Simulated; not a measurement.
# P4Cr2, PBE: a self-consistent calculation at fixed positions

Program: an electronic-structure code (development build), plane waves with its own PAW datasets. The cell matches entry 2107004 of the Crystallography Open Database, at 1.007 times its volume per atom.

## Input

Lengths are in Å, energies in eV and positions fractional. Keys for the starting density, mixing and convergence are left out.

```yaml
crystal:
  lattice:
    - [0.0, 3.041138, 0.0]
    - [4.116161, -1.520569, 0.0]
    - [-0.615956, 1.520569, -6.194149]
  atoms:
    - { symbol: P, position: [0.6017, 0.8029, 0.5995] }
    - { symbol: P, position: [0.3983, 0.1971, 0.4005] }
    - { symbol: P, position: [0.1437, 0.2586, 0.9712] }
    - { symbol: P, position: [0.8563, 0.7414, 0.0288] }
    - { symbol: Cr, position: [0.8426, 0.3894, 0.7042] }
    - { symbol: Cr, position: [0.1574, 0.6106, 0.2958] }
kpoints:
  mp_grid: { grid: [6, 5, 3], shift: [0.0, 0.5, 0.0] }
magnetization:
  spin_polarized: false
scf:
  occupations: { method: fermi_dirac }
  lower_state_search: "off"
hamiltonian:
  pseudopotentials: { kind: paw }
  xc: pbe
basis:
  ecutwfc: 420
```

## Result

- Free energy: -9780.9533 eV per cell, -1630.1589 eV per atom (its zero depends on the PAW datasets)
- Energy extrapolated to zero smearing: -9780.9237 eV per cell
- Valence electrons: 48
- k-points at the start of the run: 46
- Spin: not polarised

Electrons near each atom are the smooth valence density's integral over a sphere (radii in Å: P 1.39, Cr 1.40). The spheres may overlap, only waves up to 11 Å⁻¹ are summed, and the values aren't ionic charges.

| Atom | Electrons |
|---|---|
| P 1 | 4.81 |
| P 2 | 4.81 |
| P 3 | 5.00 |
| P 4 | 5.00 |
| Cr 5 | 14.09 |
| Cr 6 | 14.09 |

Long-wave Fourier components of the smooth valence density, as its integral over the cell times exp(-iG·r), in electrons:

| h k l | d, Å | Re | Im |
|---|---|---|---|
| 0 0 1 | 6.194 | -5.80 | 0.00 |
| 0 1 0 | 4.096 | -15.6 | 0.00 |
| 0 1 -1 | 3.584 | -8.04 | 0.00 |
| 0 1 1 | 3.271 | 13.7 | 0.00 |
| 0 0 2 | 3.097 | -11.6 | 0.00 |
| 1 0 0 | 2.800 | 9.38 | 0.00 |
| 1 -1 1 | 2.800 | 9.37 | 0.00 |
| 1 0 1 | 2.758 | -14.0 | 0.00 |
| 1 -1 0 | 2.758 | -14.0 | 0.00 |
| 0 1 -2 | 2.597 | 13.9 | 0.00 |
| 1 0 -1 | 2.385 | 12.8 | 0.00 |
| 1 -1 2 | 2.385 | 12.8 | 0.00 |
| 0 1 2 | 2.361 | 6.88 | 0.00 |
| 1 0 2 | 2.309 | 1.67 | 0.00 |

This state isn't known to be the ground state.
